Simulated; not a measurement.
# I2Zn2O8H2, a composed functional: a self-consistent calculation at fixed positions

Program: an electronic-structure code (development build), plane waves with its own PAW datasets. The cell is strained, with displaced atoms. It was generated, and needn't be a real material.

## Input

Lengths are in Å, energies in eV and positions fractional. Keys for the starting density, mixing and convergence are left out.

```yaml
crystal:
  lattice:
    - [4.669441, -0.008489, -0.004176]
    - [2.344921, -5.655264, -0.004006]
    - [0.007749, -0.002164, -6.298556]
  atoms:
    - { symbol: I, position: [0.774865, 0.388069, 0.645975] }
    - { symbol: I, position: [0.140282, 0.616131, 0.148478] }
    - { symbol: Zn, position: [0.461482, 0.99429, 0.893786] }
    - { symbol: Zn, position: [0.455387, 0.003848, 0.397721] }
    - { symbol: O, position: [0.70643, 0.113798, 0.648394] }
    - { symbol: O, position: [0.818666, 0.884027, 0.147878] }
    - { symbol: O, position: [0.033148, 0.317943, 0.431641] }
    - { symbol: O, position: [0.362435, 0.694151, 0.924802] }
    - { symbol: O, position: [0.576696, 0.313195, 0.423579] }
    - { symbol: O, position: [0.886108, 0.684526, 0.925154] }
    - { symbol: O, position: [0.226524, 0.170587, 0.142957] }
    - { symbol: O, position: [0.390065, 0.817421, 0.642662] }
    - { symbol: H, position: [0.042333, 0.319428, 0.128177] }
    - { symbol: H, position: [0.377823, 0.67052, 0.639825] }
kpoints:
  mp_grid: { grid: [4, 3, 3], shift: [0.0, 0.0, 0.5] }
magnetization:
  spin_polarized: false
scf:
  occupations: { method: fermi_dirac }
  lower_state_search: "off"
hamiltonian:
  pseudopotentials: { kind: paw }
  xc: { exchange: { pbe: 0.69, slater: 0.31 }, correlation: pbe }
basis:
  ecutwfc: 420
```

## Result

- Free energy: -25961.0515 eV per cell, -1854.3608 eV per atom (its zero depends on the PAW datasets)
- Energy extrapolated to zero smearing: -25960.9835 eV per cell
- Valence electrons: 108
- k-points at the start of the run: 19
- Spin: not polarised

Electrons near each atom are the smooth valence density's integral over a sphere (radii in Å: I 1.40, Zn 1.40, O 0.95, H 0.66). The spheres may overlap, only waves up to 11 Å⁻¹ are summed, and the values aren't ionic charges.

| Atom | Electrons |
|---|---|
| I 1 | 16.29 |
| I 2 | 16.24 |
| Zn 3 | 11.54 |
| Zn 4 | 11.46 |
| O 5 | 5.73 |
| O 6 | 5.81 |
| O 7 | 5.82 |
| O 8 | 5.68 |
| O 9 | 5.73 |
| O 10 | 5.79 |
| O 11 | 5.82 |
| O 12 | 5.87 |
| H 13 | 1.03 |
| H 14 | 1.21 |

Long-wave Fourier components of the smooth valence density, as its integral over the cell times exp(-iG·r), in electrons:

| h k l | d, Å | Re | Im |
|---|---|---|---|
| 0 0 1 | 6.298 | -0.35 | 0.28 |
| 0 1 0 | 5.651 | 3.84 | 0.76 |
| 1 1 0 | 4.321 | -12.5 | -2.99 |
| 1 0 0 | 4.310 | -10.2 | -0.97 |
| 0 1 1 | 4.208 | 1.83 | 24.8 |
| 0 1 -1 | 4.205 | -0.62 | 25.0 |
| 1 1 1 | 3.567 | 8.18 | 25.8 |
| 1 0 1 | 3.560 | -7.75 | -25.3 |
| 1 1 -1 | 3.559 | -27.4 | 3.29 |
| 1 0 -1 | 3.554 | 25.1 | -2.87 |
| 0 0 2 | 3.149 | 4.91 | -7.27 |
| 1 2 0 | 2.937 | -32.4 | -2.57 |
| 1 -1 0 | 2.927 | -34.5 | -3.91 |
| 0 2 0 | 2.825 | 2.35 | 0.11 |

This state isn't known to be the ground state.
